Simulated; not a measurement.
# B6K2H6, a composed functional: a self-consistent calculation at fixed positions

Program: an electronic-structure code (development build), plane waves with its own PAW datasets. The cell is strained, with displaced atoms. It was generated, and needn't be a real material.

## Input

Lengths are in Å, energies in eV and positions fractional. Keys for the starting density, mixing and convergence are left out.

```yaml
crystal:
  lattice:
    - [0.09394, 4.352016, 4.369964]
    - [4.397689, 0.067712, 4.396192]
    - [4.436568, 4.417123, 0.028833]
  atoms:
    - { symbol: B, position: [0.856418, 0.123508, 0.155245] }
    - { symbol: B, position: [0.168543, 0.84421, 0.129238] }
    - { symbol: B, position: [0.122274, 0.880881, 0.838201] }
    - { symbol: B, position: [0.86963, 0.117137, 0.863547] }
    - { symbol: B, position: [0.162711, 0.121558, 0.869717] }
    - { symbol: B, position: [0.870573, 0.843455, 0.148211] }
    - { symbol: K, position: [0.250672, 0.241374, 0.253864] }
    - { symbol: K, position: [0.741933, 0.748509, 0.744377] }
    - { symbol: H, position: [0.74267, 0.27115, 0.251956] }
    - { symbol: H, position: [0.261375, 0.73411, 0.254673] }
    - { symbol: H, position: [0.277688, 0.746912, 0.747584] }
    - { symbol: H, position: [0.745116, 0.24092, 0.756042] }
    - { symbol: H, position: [0.260795, 0.264904, 0.730858] }
    - { symbol: H, position: [0.727756, 0.733678, 0.266609] }
kpoints:
  mp_grid: { grid: [4, 4, 4], shift: [0.0, 0.5, 0.0] }
magnetization:
  spin_polarized: false
scf:
  occupations: { method: gaussian, width: 0.0706 }
  lower_state_search: "off"
hamiltonian:
  pseudopotentials: { kind: paw }
  xc: { exchange: { b88: 0.36, slater: 0.64 }, correlation: lda }
basis:
  ecutwfc: 420
```

## Result

- Free energy: -4058.2324 eV per cell, -289.8737 eV per atom (its zero depends on the PAW datasets)
- Energy extrapolated to zero smearing: -4058.2324 eV per cell
- Valence electrons: 42
- k-points at the start of the run: 32
- Spin: not polarised

Electrons near each atom are the smooth valence density's integral over a sphere (radii in Å: B 1.15, K 1.40, H 0.66). The spheres may overlap, only waves up to 11 Å⁻¹ are summed, and the values aren't ionic charges.

| Atom | Electrons |
|---|---|
| B 1 | 3.58 |
| B 2 | 3.78 |
| B 3 | 3.96 |
| B 4 | 3.98 |
| B 5 | 3.67 |
| B 6 | 3.67 |
| K 7 | 7.83 |
| K 8 | 7.83 |
| H 9 | 0.87 |
| H 10 | 1.00 |
| H 11 | 0.94 |
| H 12 | 0.94 |
| H 13 | 0.88 |
| H 14 | 0.85 |

Long-wave Fourier components of the smooth valence density, as its integral over the cell times exp(-iG·r), in electrons:

| h k l | d, Å | Re | Im |
|---|---|---|---|
| 1 1 1 | 5.111 | 8.91 | 0.15 |
| 0 0 1 | 5.067 | 8.08 | -0.03 |
| 0 1 0 | 5.006 | 9.37 | 0.66 |
| 1 0 0 | 4.966 | 7.80 | -0.43 |
| 1 1 0 | 4.368 | -3.67 | -0.67 |
| 0 1 1 | 4.368 | -3.59 | 0.56 |
| 1 0 1 | 4.349 | -3.75 | -0.54 |
| 1 1 2 | 3.130 | 10.3 | 0.48 |
| 1 2 1 | 3.108 | 11.0 | 1.70 |
| 2 1 1 | 3.083 | 10.1 | 1.19 |
| 0 1 -1 | 3.082 | 10.9 | -0.27 |
| 1 0 -1 | 3.070 | 10.4 | -0.23 |
| 1 -1 0 | 3.036 | 10.8 | -0.38 |
| 1 2 2 | 2.665 | 0.33 | -0.01 |

This state isn't known to be the ground state.
